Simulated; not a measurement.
# Ta2V4, a composed functional: a self-consistent calculation at fixed positions

Program: an electronic-structure code (development build), plane waves with its own PAW datasets. The cell is strained, with displaced atoms. It was generated, and needn't be a real material.

## Input

Lengths are in Å, energies in eV and positions fractional. Keys for the starting density, mixing and convergence are left out.

```yaml
crystal:
  lattice:
    - [-0.0236, 3.627949, 3.604179]
    - [3.614335, -0.018697, 3.599276]
    - [3.612388, 3.6211, -0.016751]
  atoms:
    - { symbol: Ta, position: [0.991333, 0.99267, 0.001997] }
    - { symbol: Ta, position: [0.27795, 0.242309, 0.206355] }
    - { symbol: V, position: [0.568461, 0.627451, 0.625976] }
    - { symbol: V, position: [0.097078, 0.623855, 0.644831] }
    - { symbol: V, position: [0.604033, 0.629998, 0.083884] }
    - { symbol: V, position: [0.555672, 0.155691, 0.680747] }
kpoints:
  mp_grid: { grid: [3, 3, 3], shift: [0, 0, 0] }
magnetization:
  spin_polarized: false
scf:
  occupations: { method: fermi_dirac }
hamiltonian:
  pseudopotentials: { kind: paw }
  xc:
    exchange: pbe
    correlation: pbe
    exx: { coeff: 0.131, omega: 0.21 }
basis:
  ecutwfc: 420
```

## Result

The hybrid ran on the mesh above. Its free energy and density were then corrected to a 4×4×4 mesh, by adding the change that a PBE run showed between the two meshes.

- Free energy: -31510.6566 eV per cell, -5251.7761 eV per atom (its zero depends on the PAW datasets)
- Valence electrons: 78
- k-points at the start of the run: 14
- Spin: not polarised

Electrons near each atom are the smooth valence density's integral over a sphere (radii in Å: Ta 1.40, V 1.40). The spheres may overlap, only waves up to 11 Å⁻¹ are summed, and the values aren't ionic charges.

| Atom | Electrons |
|---|---|
| Ta 1 | 11.04 |
| Ta 2 | 11.15 |
| V 3 | 12.62 |
| V 4 | 12.56 |
| V 5 | 12.54 |
| V 6 | 12.71 |

Long-wave Fourier components of the smooth valence density, as its integral over the cell times exp(-iG·r), in electrons:

| h k l | d, Å | Re | Im |
|---|---|---|---|
| 1 0 0 | 4.197 | -11.2 | -0.31 |
| 0 1 0 | 4.189 | -6.25 | 4.87 |
| 0 0 1 | 4.187 | 2.55 | 10.7 |
| 1 1 1 | 4.161 | -6.89 | -4.43 |
| 1 0 1 | 3.634 | -0.02 | -0.59 |
| 0 1 1 | 3.625 | 1.86 | -3.83 |
| 1 1 0 | 3.610 | 0.13 | 1.98 |
| 1 -1 0 | 2.575 | 11.3 | -2.82 |
| 1 0 -1 | 2.566 | 7.68 | 4.64 |
| 0 1 -1 | 2.565 | 10.7 | 1.02 |
| 1 1 2 | 2.557 | 10.9 | -7.79 |
| 2 1 1 | 2.557 | 11.0 | 0.05 |
| 1 2 1 | 2.550 | 10.5 | 4.40 |
| 1 -1 1 | 2.195 | 14.5 | -11.0 |

This state isn't known to be the ground state.
